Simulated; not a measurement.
# Mn2Cr4O8, r2SCAN: a self-consistent calculation at fixed positions

Program: an electronic-structure code (development build), plane waves with its own PAW datasets. The cell is a known structure type with other elements put in, then strained and with its atoms displaced. It was generated, and needn't be a real material.

## Input

Lengths are in Å, energies in eV and positions fractional. Keys for the starting density, mixing and convergence are left out.

```yaml
crystal:
  lattice:
    - [-0.002527, 4.096186, 4.099175]
    - [4.088251, 0.005145, 4.091503]
    - [4.088945, 4.089208, 0.004451]
  atoms:
    - { symbol: Mn, position: [0.148334, 0.108694, 0.121527] }
    - { symbol: Mn, position: [0.865279, 0.876806, 0.877055] }
    - { symbol: Cr, position: [0.458717, 0.523518, 0.478091] }
    - { symbol: Cr, position: [0.990096, 0.497051, 0.499351] }
    - { symbol: Cr, position: [0.509406, 0.474537, 0.010267] }
    - { symbol: Cr, position: [0.496975, 0.990353, 0.506405] }
    - { symbol: O, position: [0.262688, 0.249896, 0.269827] }
    - { symbol: O, position: [0.252553, 0.724174, 0.762555] }
    - { symbol: O, position: [0.232653, 0.281038, 0.703475] }
    - { symbol: O, position: [0.720614, 0.307612, 0.733166] }
    - { symbol: O, position: [0.719297, 0.236839, 0.262823] }
    - { symbol: O, position: [0.722906, 0.742746, 0.737557] }
    - { symbol: O, position: [0.277473, 0.728989, 0.272647] }
    - { symbol: O, position: [0.786105, 0.722031, 0.321386] }
kpoints:
  mp_grid: { grid: [4, 4, 4], shift: [0.0, 0.0, 0.0] }
magnetization:
  spin_polarized: false
scf:
  occupations: { method: fermi_dirac, width: 0.0734 }
  lower_state_search: "off"
hamiltonian:
  pseudopotentials: { kind: paw }
  xc: r2scan
basis:
  ecutwfc: 500
```

## Result

- Free energy: -25882.0725 eV per cell, -1848.7195 eV per atom (its zero depends on the PAW datasets)
- Energy extrapolated to zero smearing: -25881.9218 eV per cell
- Valence electrons: 134
- k-points at the start of the run: 36
- Spin: not polarised

Electrons near each atom are the smooth valence density's integral over a sphere (radii in Å: Mn 1.40, Cr 1.40, O 0.95). The spheres may overlap, only waves up to 11 Å⁻¹ are summed, and the values aren't ionic charges.

| Atom | Electrons |
|---|---|
| Mn 1 | 15.15 |
| Mn 2 | 14.85 |
| Cr 3 | 15.07 |
| Cr 4 | 15.72 |
| Cr 5 | 14.51 |
| Cr 6 | 14.58 |
| O 7 | 5.84 |
| O 8 | 5.78 |
| O 9 | 5.85 |
| O 10 | 5.82 |
| O 11 | 5.79 |
| O 12 | 5.83 |
| O 13 | 6.02 |
| O 14 | 5.98 |

Long-wave Fourier components of the smooth valence density, as the integral over the cell of the density times exp(-iG·r), in electrons:

| h k l | d, Å | Re | Im |
|---|---|---|---|
| 1 0 0 | 4.731 | -9.44 | -2.71 |
| 1 1 1 | 4.727 | 11.5 | -1.36 |
| 0 0 1 | 4.720 | -11.2 | -1.42 |
| 0 1 0 | 4.719 | -9.30 | 1.40 |
| 1 1 0 | 4.093 | -1.34 | 1.62 |
| 1 0 1 | 4.090 | -3.68 | 3.50 |
| 0 1 1 | 4.090 | 1.40 | -3.73 |
| 2 1 1 | 2.897 | -20.7 | 11.4 |
| 1 0 -1 | 2.894 | 20.3 | -0.70 |
| 1 -1 0 | 2.893 | 19.4 | -1.02 |
| 1 2 1 | 2.892 | -20.4 | -4.31 |
| 1 1 2 | 2.891 | -23.5 | 1.67 |
| 0 1 -1 | 2.889 | 21.9 | -2.09 |
| 2 1 0 | 2.470 | -31.5 | -2.95 |

This state isn't known to be the ground state. Spin polarisation was switched off, and a magnetic state may lie much lower.
